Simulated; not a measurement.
# Sn2Hf2Pd2, PBEsol: a self-consistent calculation at fixed positions

Program: an electronic-structure code (development build), plane waves with its own PAW datasets. The cell is strained, with displaced atoms. It was generated, and needn't be a real material.

## Input

Lengths are in Å, energies in eV and positions fractional. Keys for the starting density, mixing and convergence are left out.

```yaml
crystal:
  lattice:
    - [-3.411568, 6.632035, 3.123758]
    - [3.238946, -0.122764, 3.196663]
    - [3.143067, 3.19521, -0.026885]
  atoms:
    - { symbol: Sn, position: [0.232477, 0.744819, 0.54812] }
    - { symbol: Sn, position: [0.759677, 0.222308, 0.506523] }
    - { symbol: Hf, position: [0.986943, 0.011025, 0.024716] }
    - { symbol: Hf, position: [0.5035, 0.48298, 0.024301] }
    - { symbol: Pd, position: [0.130628, 0.353793, 0.250133] }
    - { symbol: Pd, position: [0.625067, 0.876849, 0.243843] }
kpoints:
  mp_grid: { grid: [3, 5, 5], shift: [0.5, 0.0, 0.0] }
magnetization:
  spin_polarized: false
scf:
  occupations: { method: gaussian, width: 0.0167 }
  lower_state_search: "off"
hamiltonian:
  pseudopotentials: { kind: paw }
  xc: pbesol
basis:
  ecutwfc: 420
```

## Result

- Free energy: -56912.4749 eV per cell, -9485.4125 eV per atom (its zero depends on the PAW datasets)
- Energy extrapolated to zero smearing: -56912.4749 eV per cell
- Valence electrons: 116
- k-points at the start of the run: 38
- Spin: not polarised

Electrons near each atom are the smooth valence density's integral over a sphere (radii in Å: Sn 1.40, Hf 1.40, Pd 1.40). The spheres may overlap, only waves up to 11 Å⁻¹ are summed, and the values aren't ionic charges.

| Atom | Electrons |
|---|---|
| Sn 1 | 12.36 |
| Sn 2 | 12.39 |
| Hf 3 | 23.87 |
| Hf 4 | 23.79 |
| Pd 5 | 17.55 |
| Pd 6 | 17.51 |

Long-wave Fourier components of the smooth valence density, as the integral over the cell of the density times exp(-iG·r), in electrons:

| h k l | d, Å | Re | Im |
|---|---|---|---|
| 1 0 0 | 7.553 | 1.66 | 2.14 |
| 0 1 0 | 3.905 | 2.99 | -4.73 |
| 1 0 1 | 3.903 | 0.42 | 2.61 |
| 0 1 1 | 3.836 | -5.30 | -4.36 |
| 1 -1 0 | 3.833 | 22.1 | 29.1 |
| 2 0 0 | 3.777 | 19.0 | -25.7 |
| 0 0 1 | 3.688 | 20.3 | -29.5 |
| 1 1 1 | 3.647 | 18.0 | 23.3 |
| 2 0 1 | 3.282 | 28.8 | -5.14 |
| 1 -1 -1 | 3.230 | 27.5 | 9.87 |
| 1 1 0 | 3.191 | 28.6 | 2.86 |
| 2 -1 0 | 3.078 | -2.60 | 5.00 |
| 1 0 -1 | 2.930 | -3.75 | 1.15 |
| 2 1 1 | 2.918 | 0.20 | 0.76 |

This state isn't known to be the ground state.
